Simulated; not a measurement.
# SrGa4, PBEsol with spin-orbit coupling: a self-consistent calculation at fixed positions

Program: an electronic-structure code (development build), plane waves with its own PAW datasets. The cell is strained, with displaced atoms. It was generated, and needn't be a real material.

## Input

Lengths are in Å, energies in eV and positions fractional. Keys for the starting density, mixing and convergence are left out.

```yaml
crystal:
  lattice:
    - [-0.008478, 4.331352, -0.000263]
    - [4.363167, -0.008478, 0.049784]
    - [2.117289, 2.161754, -5.172991]
  atoms:
    - { symbol: Sr, position: [0.028408, 0.958188, 0.045083] }
    - { symbol: Ga, position: [0.806765, 0.290127, 0.461308] }
    - { symbol: Ga, position: [0.260368, 0.723821, 0.498516] }
    - { symbol: Ga, position: [0.442826, 0.474891, 0.190475] }
    - { symbol: Ga, position: [0.685017, 0.532672, 0.802066] }
kpoints:
  mp_grid: { grid: [5, 5, 4], shift: [0.5, 0.5, 0.0] }
magnetization:
  noncollinear: true
  spin_orbit: true
scf:
  occupations: { method: fermi_dirac }
hamiltonian:
  pseudopotentials: { kind: paw_fr }
  xc: pbesol
basis:
  ecutwfc: 420
```

## Result

- Free energy: -18466.4401 eV per cell, -3693.2880 eV per atom (its zero depends on the PAW datasets)
- Energy extrapolated to zero smearing: -18466.4222 eV per cell
- Valence electrons: 62
- k-points at the start of the run: 51
- Spin: spinor wavefunctions, with every site's spin moment under 0.01 μB

Electrons near each atom are the smooth valence density's integral over a sphere (radii in Å: Sr 1.40, Ga 1.40). The spheres may overlap, only waves up to 11 Å⁻¹ are summed, and the values aren't ionic charges.

| Atom | Electrons |
|---|---|
| Sr 1 | 8.19 |
| Ga 2 | 12.13 |
| Ga 3 | 12.13 |
| Ga 4 | 12.61 |
| Ga 5 | 12.43 |

Long-wave Fourier components of the smooth valence density, as its integral over the cell times exp(-iG·r), in electrons:

| h k l | d, Å | Re | Im |
|---|---|---|---|
| 0 0 1 | 5.197 | -7.40 | -4.72 |
| 0 1 0 | 4.056 | -18.9 | 2.32 |
| 1 0 1 | 3.998 | -12.5 | 4.19 |
| 1 0 0 | 3.998 | -4.88 | 4.19 |
| 0 1 1 | 3.990 | -2.56 | 0.03 |
| 1 -1 0 | 3.080 | 0.44 | -4.65 |
| 1 1 1 | 3.068 | 3.12 | -5.57 |
| 0 1 -1 | 2.744 | 6.00 | 1.32 |
| 1 0 2 | 2.706 | 3.17 | -3.43 |
| 1 0 -1 | 2.705 | 6.02 | -0.94 |
| 0 1 2 | 2.683 | 15.1 | -0.85 |
| 1 -1 1 | 2.668 | 32.4 | -8.00 |
| 1 1 0 | 2.660 | 28.3 | -7.78 |
| 1 -1 -1 | 2.631 | 16.4 | -3.94 |

This state isn't known to be the ground state.
